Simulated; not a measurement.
# SiBi, PBE: a self-consistent calculation at fixed positions

Program: an electronic-structure code (development build), plane waves with its own PAW datasets. The system is an isolated atom, molecule or cluster in a periodic box.

## Input

Lengths are in Å, energies in eV and positions fractional. Keys for the starting density, mixing and convergence are left out.

```yaml
crystal:
  lattice:
    - [9.882627, 0.0, 0.0]
    - [0.0, 9.882627, 0.0]
    - [0.0, 0.0, 9.882627]
  atoms:
    - { symbol: Si, position: [0.5, 0.5, 0.365564887], spin: -3.0 }
    - { symbol: Bi, position: [0.5, 0.5, 0.634435113], spin: -1.0 }
kpoints:
  mp_grid: { grid: [1, 1, 1], shift: [0.0, 0.0, 0.0] }
magnetization:
  spin_polarized: true
scf:
  occupations: { method: gaussian, width: 0.1429 }
  lower_state_search: "off"
hamiltonian:
  pseudopotentials: { kind: paw }
  xc: pbe
basis:
  ecutwfc: 420
```

## Result

- Free energy: -13028.1214 eV per cell, -6514.0607 eV per atom (its zero depends on the PAW datasets)
- Valence electrons: 19
- Spin: collinear
- Total spin moment of the cell: about -1.0 μB

Electrons near each atom are the smooth valence density's integral over a sphere (radii in Å: Si 1.40, Bi 1.40). The spheres may overlap, only waves up to 11 Å⁻¹ are summed, and the values aren't ionic charges. The spin moments are the program's own, from other spheres that don't overlap.

| Atom | Electrons | Spin moment, μB |
|---|---|---|
| Si 1 | 2.72 | -0.10 |
| Bi 2 | 12.75 | -0.18 |

Long-wave Fourier components of the smooth valence density, as its integral over the cell times exp(-iG·r), in electrons:

| h k l | d, Å | Re | Im |
|---|---|---|---|
| 0 0 1 | 9.883 | -11.6 | 7.78 |
| 0 1 0 | 9.883 | -17.5 | 0.00 |
| 1 0 0 | 9.883 | -17.5 | 0.00 |
| 0 1 1 | 6.988 | 10.7 | -7.42 |
| 0 1 -1 | 6.988 | 10.7 | 7.42 |
| 1 0 1 | 6.988 | 10.7 | -7.42 |
| 1 0 -1 | 6.988 | 10.7 | 7.42 |
| 1 1 0 | 6.988 | 16.2 | 0.00 |
| 1 -1 0 | 6.988 | 16.2 | 0.00 |
| 1 1 1 | 5.706 | -9.92 | 7.08 |
| 1 1 -1 | 5.706 | -9.92 | -7.08 |
| 1 -1 1 | 5.706 | -9.92 | 7.08 |
| 1 -1 -1 | 5.706 | -9.92 | -7.08 |
| 0 0 2 | 4.941 | -1.44 | -9.05 |

This state isn't known to be the ground state.
